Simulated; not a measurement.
# Si2UPd2, PBE with spin-orbit coupling: a self-consistent calculation at fixed positions

Program: an electronic-structure code (development build), plane waves with its own PAW datasets. The cell matches entry 1537977 of the Crystallography Open Database, at 1.014 times its volume per atom.

## Input

Lengths are in Å, energies in eV and positions fractional. Keys for the starting density, mixing and convergence are left out.

```yaml
crystal:
  lattice:
    - [0.0, 4.250311, 0.0]
    - [4.250311, 0.0, 0.0]
    - [2.125155, 2.125155, -4.960203]
  atoms:
    - { symbol: Si, position: [0.383, 0.383, 0.234] }
    - { symbol: Si, position: [0.617, 0.617, 0.766] }
    - { symbol: U, position: [0.0, 0.0, 0.0] }
    - { symbol: Pd, position: [0.75, 0.25, 0.5] }
    - { symbol: Pd, position: [0.25, 0.75, 0.5] }
kpoints:
  mp_grid: { grid: [5, 5, 4], shift: [0.0, 0.0, 0.5] }
magnetization:
  noncollinear: true
  spin_orbit: true
scf:
  occupations: { method: fermi_dirac }
hamiltonian:
  pseudopotentials: { kind: paw_fr }
  xc: pbe
basis:
  ecutwfc: 420
```

## Result

- Free energy: -29400.0844 eV per cell, -5880.0169 eV per atom (its zero depends on the PAW datasets)
- Energy extrapolated to zero smearing: -29399.9327 eV per cell
- Valence electrons: 58
- k-points at the start of the run: 30
- Spin: spinor wavefunctions, with every site's spin moment under 0.01 μB

Electrons near each atom are the smooth valence density's integral over a sphere (radii in Å: Si 1.40, U 1.40, Pd 1.40). The spheres may overlap, only waves up to 11 Å⁻¹ are summed, and the values aren't ionic charges.

| Atom | Electrons |
|---|---|
| Si 1 | 3.64 |
| Si 2 | 3.64 |
| U 3 | 10.71 |
| Pd 4 | 17.49 |
| Pd 5 | 17.49 |

Long-wave Fourier components of the smooth valence density, as the integral over the cell of the density times exp(-iG·r), in electrons:

| h k l | d, Å | Re | Im |
|---|---|---|---|
| 0 0 1 | 4.960 | -20.2 | 0.00 |
| 0 1 0 | 3.907 | 4.90 | 0.00 |
| 0 1 1 | 3.907 | 4.90 | 0.00 |
| 1 0 0 | 3.907 | 4.90 | 0.00 |
| 1 0 1 | 3.907 | 4.90 | 0.00 |
| 1 1 1 | 3.005 | -15.8 | 0.00 |
| 1 -1 0 | 3.005 | -15.8 | 0.00 |
| 0 1 2 | 2.610 | 4.91 | 0.00 |
| 0 1 -1 | 2.610 | 4.91 | 0.00 |
| 1 0 2 | 2.610 | 4.91 | 0.00 |
| 1 0 -1 | 2.610 | 4.91 | 0.00 |
| 1 1 2 | 2.570 | 24.4 | 0.00 |
| 1 1 0 | 2.570 | 24.4 | 0.00 |
| 1 -1 1 | 2.570 | 24.4 | 0.00 |

A later search on this cell and these settings reached a state 25 meV per atom lower, so the state above isn't the ground state. An open f shell has many self-consistent states, and a run often ends in a higher one.
